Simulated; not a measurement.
# S2BiCo2, r2SCAN: a self-consistent calculation at fixed positions

Program: an electronic-structure code (development build), plane waves with its own PAW datasets. The cell is a known structure type with other elements put in, then strained and with its atoms displaced. It was generated, and needn't be a real material.

## Input

Lengths are in Å, energies in eV and positions fractional. Keys for the starting density, mixing and convergence are left out.

```yaml
crystal:
  lattice:
    - [0.0094, 3.754255, 0.026938]
    - [3.68919, 0.0094, -0.008363]
    - [1.863776, 1.835181, -6.408897]
  atoms:
    - { symbol: S, position: [0.335544, 0.33617, 0.299097] }
    - { symbol: S, position: [0.677433, 0.614823, 0.714733] }
    - { symbol: Bi, position: [0.005944, 0.991905, 0.029884] }
    - { symbol: Co, position: [0.718068, 0.230213, 0.501547] }
    - { symbol: Co, position: [0.190985, 0.751067, 0.522218] }
kpoints:
  mp_grid: { grid: [5, 5, 3], shift: [0.0, 0.0, 0.5] }
magnetization:
  spin_polarized: false
scf:
  occupations: { method: fermi_dirac, width: 0.0589 }
  lower_state_search: "off"
hamiltonian:
  pseudopotentials: { kind: paw }
  xc: r2scan
basis:
  ecutwfc: 500
```

## Result

- Free energy: -24485.0660 eV per cell, -4897.0132 eV per atom (its zero depends on the PAW datasets)
- Energy extrapolated to zero smearing: -24485.0307 eV per cell
- Valence electrons: 61
- k-points at the start of the run: 38
- Spin: not polarised

Electrons near each atom are the smooth valence density's integral over a sphere (radii in Å: S 1.32, Bi 1.40, Co 1.39). The spheres may overlap, only waves up to 11 Å⁻¹ are summed, and the values aren't ionic charges.

| Atom | Electrons |
|---|---|
| S 1 | 5.50 |
| S 2 | 5.63 |
| Bi 3 | 12.62 |
| Co 4 | 16.99 |
| Co 5 | 17.15 |

Long-wave Fourier components of the smooth valence density, as its integral over the cell times exp(-iG·r), in electrons:

| h k l | d, Å | Re | Im |
|---|---|---|---|
| 0 0 1 | 6.418 | -21.5 | 0.11 |
| 1 0 0 | 3.617 | 8.34 | 0.44 |
| 1 0 1 | 3.589 | 3.62 | -1.78 |
| 0 1 1 | 3.550 | 1.73 | -1.62 |
| 0 1 0 | 3.541 | 6.73 | -0.07 |
| 0 0 2 | 3.209 | 28.5 | -6.53 |
| 1 0 -1 | 2.842 | 8.34 | -0.19 |
| 1 0 2 | 2.802 | 9.44 | -3.56 |
| 0 1 2 | 2.800 | 15.8 | -2.47 |
| 0 1 -1 | 2.788 | 11.0 | 2.50 |
| 1 1 1 | 2.638 | -12.0 | -7.18 |
| 1 -1 0 | 2.624 | -12.1 | -6.62 |
| 1 1 0 | 2.446 | 25.9 | 7.55 |
| 1 -1 -1 | 2.441 | 25.4 | 7.39 |

This state isn't known to be the ground state.
